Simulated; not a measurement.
# Te2Rb4O6, r2SCAN: a self-consistent calculation at fixed positions

Program: an electronic-structure code (development build), plane waves with its own PAW datasets. The cell is strained, with displaced atoms. It was generated, and needn't be a real material.

## Input

Lengths are in Å, energies in eV and positions fractional. Keys for the starting density, mixing and convergence are left out.

```yaml
crystal:
  lattice:
    - [-0.010375, 6.485305, -0.054161]
    - [5.659038, -3.25165, -0.016855]
    - [0.058555, 0.062603, -7.656765]
  atoms:
    - { symbol: Te, position: [0.338958, 0.68605, 0.633452] }
    - { symbol: Te, position: [0.663649, 0.282733, 0.348613] }
    - { symbol: Rb, position: [0.669404, 0.336522, 0.87465] }
    - { symbol: Rb, position: [0.338716, 0.662615, 0.122944] }
    - { symbol: O, position: [0.779655, 0.518144, 0.556555] }
    - { symbol: O, position: [0.25472, 0.480014, 0.467084] }
    - { symbol: Rb, position: [0.993727, 0.006177, 0.504943] }
    - { symbol: Rb, position: [0.012203, 0.00199, 0.021102] }
    - { symbol: O, position: [0.192667, 0.784341, 0.790034] }
    - { symbol: O, position: [0.381955, 0.201253, 0.22437] }
    - { symbol: O, position: [0.821524, 0.202673, 0.231155] }
    - { symbol: O, position: [0.596183, 0.784895, 0.759861] }
kpoints:
  mp_grid: { grid: [3, 3, 3], shift: [0.0, 0.5, 0.0] }
magnetization:
  spin_polarized: false
scf:
  occupations: { method: fermi_dirac }
  lower_state_search: "off"
hamiltonian:
  pseudopotentials: { kind: paw }
  xc: r2scan
basis:
  ecutwfc: 500
```

## Result

- Free energy: -30507.8010 eV per cell, -2542.3168 eV per atom (its zero depends on the PAW datasets)
- Energy extrapolated to zero smearing: -30507.7345 eV per cell
- Valence electrons: 104
- k-points at the start of the run: 14
- Spin: not polarised

Electrons near each atom are the smooth valence density's integral over a sphere (radii in Å: Te 1.40, Rb 1.40, O 0.95). The spheres may overlap, only waves up to 11 Å⁻¹ are summed, and the values aren't ionic charges.

| Atom | Electrons |
|---|---|
| Te 1 | 15.47 |
| Te 2 | 15.29 |
| Rb 3 | 7.47 |
| Rb 4 | 7.46 |
| O 5 | 5.55 |
| O 6 | 5.79 |
| Rb 7 | 7.49 |
| Rb 8 | 7.49 |
| O 9 | 5.73 |
| O 10 | 5.69 |
| O 11 | 5.99 |
| O 12 | 5.78 |

Long-wave Fourier components of the smooth valence density, as its integral over the cell times exp(-iG·r), in electrons:

| h k l | d, Å | Re | Im |
|---|---|---|---|
| 0 0 1 | 7.655 | -15.1 | -0.93 |
| 0 1 0 | 5.653 | -6.56 | -0.91 |
| 1 -1 0 | 5.633 | -14.0 | 2.69 |
| 1 0 0 | 5.617 | -10.7 | -0.82 |
| 0 1 1 | 4.582 | -20.8 | -3.83 |
| 1 0 1 | 4.577 | 10.8 | -1.39 |
| 1 -1 1 | 4.552 | -2.70 | -3.30 |
| 1 -1 -1 | 4.523 | 10.7 | -3.53 |
| 0 1 -1 | 4.514 | 43.1 | 3.70 |
| 1 0 -1 | 4.482 | -5.88 | 0.06 |
| 0 0 2 | 3.828 | -4.62 | -3.24 |
| 1 -2 0 | 3.263 | 36.3 | -2.54 |
| 1 1 0 | 3.254 | 37.2 | 0.33 |
| 2 -1 0 | 3.242 | 30.1 | -4.51 |

This state isn't known to be the ground state.
